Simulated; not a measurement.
# TmSiPd3, PBE: a self-consistent calculation at fixed positions

Program: an electronic-structure code (development build), plane waves with its own PAW datasets. The cell is a known structure type with other elements put in, then strained and with its atoms displaced. It was generated, and needn't be a real material.

## Input

Lengths are in Å, energies in eV and positions fractional. Keys for the starting density, mixing and convergence are left out.

```yaml
crystal:
  lattice:
    - [4.244427, 0.116613, -0.002794]
    - [0.116613, 4.236872, -0.120146]
    - [-0.002794, -0.120146, 4.158031]
  atoms:
    - { symbol: Tm, position: [0.023129, 0.007566, 0.021944] }
    - { symbol: Si, position: [0.512882, 0.48747, 0.51479] }
    - { symbol: Pd, position: [0.990589, 0.500775, 0.502823] }
    - { symbol: Pd, position: [0.49164, 0.03018, 0.514107] }
    - { symbol: Pd, position: [0.516974, 0.512977, 0.996541] }
kpoints:
  mp_grid: { grid: [4, 4, 4], shift: [0.5, 0.0, 0.0] }
magnetization:
  spin_polarized: false
scf:
  occupations: { method: cold, width: 0.0444 }
  lower_state_search: "off"
hamiltonian:
  pseudopotentials: { kind: paw }
  xc: pbe
basis:
  ecutwfc: 420
```

## Result

- Free energy: -34464.6917 eV per cell, -6892.9383 eV per atom (its zero depends on the PAW datasets)
- Energy extrapolated to zero smearing: -34464.7060 eV per cell
- Valence electrons: 81
- k-points at the start of the run: 32
- Spin: not polarised

Electrons near each atom are the smooth valence density's integral over a sphere (radii in Å: Tm 1.40, Si 1.40, Pd 1.40). The spheres may overlap, only waves up to 11 Å⁻¹ are summed, and the values aren't ionic charges.

| Atom | Electrons |
|---|---|
| Tm 1 | 21.02 |
| Si 2 | 6.57 |
| Pd 3 | 17.88 |
| Pd 4 | 17.92 |
| Pd 5 | 17.93 |

Long-wave Fourier components of the smooth valence density, as its integral over the cell times exp(-iG·r), in electrons:

| h k l | d, Å | Re | Im |
|---|---|---|---|
| 1 0 0 | 4.240 | 1.96 | -0.88 |
| 0 1 0 | 4.227 | 1.86 | -2.55 |
| 0 0 1 | 4.153 | 2.02 | -0.51 |
| 1 1 0 | 3.079 | 4.93 | -4.31 |
| 0 1 -1 | 3.051 | 5.34 | 4.28 |
| 1 0 1 | 2.968 | 4.60 | -4.54 |
| 1 0 -1 | 2.965 | 5.22 | 2.12 |
| 1 -1 0 | 2.914 | 5.42 | -5.51 |
| 0 1 1 | 2.881 | 5.32 | 0.69 |
| 1 1 -1 | 2.523 | 43.0 | -2.71 |
| 1 -1 1 | 2.432 | 41.4 | -1.11 |
| 1 1 1 | 2.426 | 40.6 | -7.76 |
| 1 -1 -1 | 2.342 | 39.8 | 3.90 |
| 2 0 0 | 2.120 | 35.8 | -3.46 |

This state isn't known to be the ground state.
